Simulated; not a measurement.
# Ge4Li4Al4, PBE: a self-consistent calculation at fixed positions

Program: an electronic-structure code (development build), plane waves with its own PAW datasets. The cell is disordered. It was generated, and needn't be a real material.

## Input

Lengths are in Å, energies in eV and positions fractional. Keys for the starting density, mixing and convergence are left out.

```yaml
crystal:
  lattice:
    - [6.839123, -0.626204, -1.55228]
    - [0.96245, 6.727508, -0.746748]
    - [1.171111, -1.582989, 4.960214]
  atoms:
    - { symbol: Ge, position: [0.437479, 0.976018, 0.493105] }
    - { symbol: Ge, position: [0.627932, 0.262667, 0.867089] }
    - { symbol: Ge, position: [0.631567, 0.840225, 0.81312] }
    - { symbol: Ge, position: [0.197231, 0.421428, 0.614968] }
    - { symbol: Li, position: [0.168754, 0.146892, 0.09511] }
    - { symbol: Li, position: [0.712254, 0.156446, 0.30571] }
    - { symbol: Li, position: [0.485589, 0.544374, 0.365217] }
    - { symbol: Li, position: [0.13083, 0.543208, 0.161623] }
    - { symbol: Al, position: [0.85508, 0.532886, 0.481755] }
    - { symbol: Al, position: [0.95495, 0.991468, 0.597247] }
    - { symbol: Al, position: [0.333705, 0.764399, 0.996696] }
    - { symbol: Al, position: [0.95753, 0.821708, 0.987466] }
kpoints:
  mp_grid: { grid: [3, 3, 4], shift: [0.5, 0.0, 0.0] }
magnetization:
  spin_polarized: false
scf:
  occupations: { method: fermi_dirac }
  lower_state_search: "off"
hamiltonian:
  pseudopotentials: { kind: paw }
  xc: pbe
basis:
  ecutwfc: 420
```

## Result

- Free energy: -20147.0082 eV per cell, -1678.9174 eV per atom (its zero depends on the PAW datasets)
- Energy extrapolated to zero smearing: -20146.9315 eV per cell
- Valence electrons: 80
- k-points at the start of the run: 19
- Spin: not polarised

Electrons near each atom are the smooth valence density's integral over a sphere (radii in Å: Ge 1.40, Li 1.40, Al 1.40). The spheres may overlap, only waves up to 11 Å⁻¹ are summed, and the values aren't ionic charges.

| Atom | Electrons |
|---|---|
| Ge 1 | 12.77 |
| Ge 2 | 12.65 |
| Ge 3 | 13.08 |
| Ge 4 | 12.75 |
| Li 5 | 2.63 |
| Li 6 | 2.76 |
| Li 7 | 2.72 |
| Li 8 | 2.83 |
| Al 9 | 1.98 |
| Al 10 | 1.79 |
| Al 11 | 2.09 |
| Al 12 | 2.07 |

Long-wave Fourier components of the smooth valence density, as the integral over the cell of the density times exp(-iG·r), in electrons:

| h k l | d, Å | Re | Im |
|---|---|---|---|
| 1 0 0 | 7.007 | -21.0 | 0.79 |
| 0 1 0 | 6.345 | 6.29 | -4.31 |
| 0 0 1 | 4.963 | -7.17 | 20.9 |
| 1 1 0 | 4.935 | -17.6 | 8.81 |
| 0 1 -1 | 4.869 | -1.19 | -0.38 |
| 1 -1 0 | 4.501 | -13.4 | 12.3 |
| 1 0 1 | 4.182 | -5.85 | 6.94 |
| 1 1 -1 | 4.010 | 22.5 | 13.7 |
| 1 -1 1 | 3.987 | -4.25 | -6.64 |
| 1 0 -1 | 3.930 | 8.90 | 24.6 |
| 2 0 0 | 3.503 | -2.32 | -21.9 |
| 0 1 1 | 3.358 | 0.96 | -1.01 |
| 0 2 -1 | 3.271 | -5.16 | 4.92 |
| 2 1 0 | 3.194 | 3.18 | 15.1 |

This state isn't known to be the ground state.
